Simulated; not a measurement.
# Mn2V2As2, PBEsol with spin-orbit coupling: a self-consistent calculation at fixed positions

Program: an electronic-structure code (development build), plane waves with its own PAW datasets. The cell matches entry 1008988 of the Crystallography Open Database, at 0.996 times its volume per atom.

## Input

Lengths are in Å, energies in eV and positions fractional. Keys for the starting density, mixing and convergence are left out.

```yaml
crystal:
  lattice:
    - [3.717016, 0.0, 0.0]
    - [0.0, 3.717016, 0.0]
    - [0.0, 0.0, 6.474319]
  atoms:
    - { symbol: Mn, position: [0.0, 0.5, 0.351] }
    - { symbol: Mn, position: [0.5, 0.0, 0.649] }
    - { symbol: V, position: [0.0, 0.0, 0.0] }
    - { symbol: V, position: [0.5, 0.5, 0.0] }
    - { symbol: As, position: [0.0, 0.5, 0.727] }
    - { symbol: As, position: [0.5, 0.0, 0.273] }
kpoints:
  mp_grid: { grid: [5, 5, 3], shift: [0.5, 0.5, 0.5] }
magnetization:
  noncollinear: true
  spin_orbit: true
scf:
  occupations: { method: fermi_dirac }
hamiltonian:
  pseudopotentials: { kind: paw_fr }
  xc: pbesol
basis:
  ecutwfc: 420
```

## Result

- Free energy: -23135.1415 eV per cell, -3855.8569 eV per atom (its zero depends on the PAW datasets)
- Energy extrapolated to zero smearing: -23135.0111 eV per cell
- Valence electrons: 86
- k-points at the start of the run: 12
- Spin: spinor wavefunctions, with every site's spin moment under 0.01 μB

Electrons near each atom are the smooth valence density's integral over a sphere (radii in Å: Mn 1.40, V 1.40, As 1.40). The spheres may overlap, only waves up to 11 Å⁻¹ are summed, and the values aren't ionic charges.

| Atom | Electrons |
|---|---|
| Mn 1 | 14.40 |
| Mn 2 | 14.40 |
| V 3 | 12.43 |
| V 4 | 12.43 |
| As 5 | 14.42 |
| As 6 | 14.42 |

Long-wave Fourier components of the smooth valence density, as its integral over the cell times exp(-iG·r), in electrons:

| h k l | d, Å | Re | Im |
|---|---|---|---|
| 0 0 1 | 6.474 | 3.14 | 0.00 |
| 0 0 2 | 3.237 | -9.03 | 0.00 |
| 0 1 1 | 3.224 | 0.00 | -3.25 |
| 0 1 -1 | 3.224 | 0.00 | 3.25 |
| 1 0 1 | 3.224 | 0.00 | 3.25 |
| 1 0 -1 | 3.224 | 0.00 | -3.25 |
| 1 1 0 | 2.628 | -22.3 | 0.00 |
| 1 -1 0 | 2.628 | -22.3 | 0.00 |
| 0 1 2 | 2.441 | 0.00 | -12.2 |
| 0 1 -2 | 2.441 | 0.00 | 12.2 |
| 1 0 2 | 2.441 | 0.00 | 12.2 |
| 1 0 -2 | 2.441 | 0.00 | -12.2 |
| 1 1 1 | 2.435 | 27.0 | 0.00 |
| 1 1 -1 | 2.435 | 27.0 | 0.00 |

This state isn't known to be the ground state.
